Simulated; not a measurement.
# SnP, a composed functional: a self-consistent calculation at fixed positions

Program: an electronic-structure code (development build), plane waves with its own PAW datasets. The cell matches entry 4343767 of the Crystallography Open Database, at 1.026 times its volume per atom.

## Input

Lengths are in Å, energies in eV and positions fractional. Keys for the starting density, mixing and convergence are left out.

```yaml
crystal:
  lattice:
    - [0.0, 3.863961, 0.0]
    - [3.863961, 0.0, 0.0]
    - [1.931981, 1.931981, -3.007152]
  atoms:
    - { symbol: Sn, position: [0.0, 0.0, 0.0] }
    - { symbol: P, position: [0.428, 0.428, 0.144] }
kpoints:
  mp_grid: { grid: [3, 3, 4], shift: [0, 0, 0] }
magnetization:
  spin_polarized: false
scf:
  occupations: { method: fermi_dirac, width: 0.0122 }
hamiltonian:
  pseudopotentials: { kind: paw }
  xc:
    exchange: pbe
    correlation: pbe
    exx: { coeff: 0.169, omega: 0.295 }
basis:
  ecutwfc: 420
```

## Result

The hybrid ran on the mesh above. Its free energy and density were then corrected to a 6×6×6 mesh, by adding the change that a PBE run showed between the two meshes.

- Free energy: -6782.9558 eV per cell, -3391.4779 eV per atom (its zero depends on the PAW datasets)
- Valence electrons: 19
- k-points at the start of the run: 14
- Spin: not polarised

Electrons near each atom are the smooth valence density's integral over a sphere (radii in Å: Sn 1.40, P 1.39). The spheres may overlap, only waves up to 11 Å⁻¹ are summed, and the values aren't ionic charges.

| Atom | Electrons |
|---|---|
| Sn 1 | 12.19 |
| P 2 | 4.46 |

Long-wave Fourier components of the smooth valence density, as its integral over the cell times exp(-iG·r), in electrons:

| h k l | d, Å | Re | Im |
|---|---|---|---|
| 0 1 1 | 3.251 | 6.78 | 0.92 |
| 1 0 1 | 3.251 | 6.78 | 0.92 |
| 0 1 0 | 3.251 | 6.78 | -0.92 |
| 1 0 0 | 3.251 | 6.78 | -0.92 |
| 0 0 1 | 3.007 | 9.24 | -1.45 |
| 1 1 1 | 2.732 | 8.85 | 0.00 |
| 1 -1 0 | 2.732 | 8.86 | 0.00 |
| 1 1 0 | 2.022 | 5.49 | 0.24 |
| 1 1 2 | 2.022 | 5.49 | -0.24 |
| 1 -1 1 | 2.022 | 5.49 | -0.23 |
| 1 -1 -1 | 2.022 | 5.49 | 0.23 |
| 0 2 1 | 1.932 | 5.15 | 0.00 |
| 2 0 1 | 1.932 | 5.15 | 0.00 |
| 0 1 2 | 1.780 | 4.40 | -0.04 |

This state isn't known to be the ground state.
